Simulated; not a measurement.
# CuGdO2, PBE: a self-consistent calculation at fixed positions

Program: an electronic-structure code (development build), plane waves with its own PAW datasets. The cell is a known structure type with other elements put in, at an estimated volume. It was generated, and needn't be a real material.

## Input

Lengths are in Å, energies in eV and positions fractional. Keys for the starting density, mixing and convergence are left out.

```yaml
crystal:
  lattice:
    - [1.76740923, 3.06124071, 0.0]
    - [-1.76740923, 3.06124071, 0.0]
    - [0.0, -2.04082747, 5.5408047]
  atoms:
    - { symbol: Cu, position: [0.0, 0.0, 0.0], spin: 1, spin_axis: [1.0, 0.0, 0.0] }
    - { symbol: Gd, position: [0.5, 0.5, 0.5], spin: 7, spin_axis: [1.0, 0.0, 0.0] }
    - { symbol: O, position: [0.108, 0.108, 0.324] }
    - { symbol: O, position: [0.892, 0.892, 0.676] }
kpoints:
  mp_grid: { grid: [6, 6, 3], shift: [0.0, 0.0, 0.0] }
magnetization:
  noncollinear: true
  spin_orbit: false
  spin_spiral: { q: [0.5, 0.0, 0.0] }
scf:
  occupations: { method: gaussian, width: 0.0451 }
hamiltonian:
  pseudopotentials: { kind: paw }
  xc: pbe
basis:
  ecutwfc: 420
```

## Result

- Free energy: -17096.4016 eV per cell, -4274.1004 eV per atom (its zero depends on the PAW datasets)
- Energy extrapolated to zero smearing: -17096.4016 eV per cell
- Valence electrons: 49
- k-points at the start of the run: 56
- Spin: spinor wavefunctions

Electrons near each atom are the smooth valence density's integral over a sphere (radii in Å: Cu 1.40, Gd 1.40, O 0.95). The spheres may overlap, only waves up to 11 Å⁻¹ are summed, and the values aren't ionic charges. The spin moments are the program's own, under a smooth weight round each atom that overlaps its neighbours', so an atom can show some of a neighbour's spin and they needn't add up to the total. Each is in the spiral's frame at its atom.

| Atom | Electrons | Spin moment (x, y, z), μB |
|---|---|---|
| Cu 1 | 19.20 | 0.00, 0.00, 0.00 |
| Gd 2 | 16.00 | 6.61, 0.00, 0.00 |
| O 3 | 5.79 | 0.02, 0.07, 0.00 |
| O 4 | 5.79 | 0.02, -0.07, 0.00 |

Long-wave Fourier components of the smooth valence density, as its integral over the cell times exp(-iG·r), in electrons:

| h k l | d, Å | Re | Im |
|---|---|---|---|
| 0 0 1 | 5.541 | -2.49 | 0.00 |
| 0 1 0 | 3.011 | 11.1 | 0.00 |
| 1 1 -1 | 3.011 | 11.1 | 0.00 |
| 1 0 0 | 3.011 | 11.1 | 0.00 |
| 0 1 -1 | 2.873 | 26.2 | 0.00 |
| 1 1 0 | 2.873 | 26.2 | 0.00 |
| 1 0 -1 | 2.873 | 26.2 | 0.00 |
| 0 0 2 | 2.770 | 18.8 | 0.00 |
| 0 1 1 | 2.465 | 14.7 | 0.00 |
| 1 1 -2 | 2.465 | 14.7 | 0.00 |
| 1 0 1 | 2.465 | 14.7 | 0.00 |
| 0 1 -2 | 2.252 | -2.24 | 0.00 |
| 1 0 -2 | 2.252 | -2.24 | 0.00 |
| 1 1 1 | 2.252 | -2.24 | 0.00 |

This state isn't known to be the ground state.
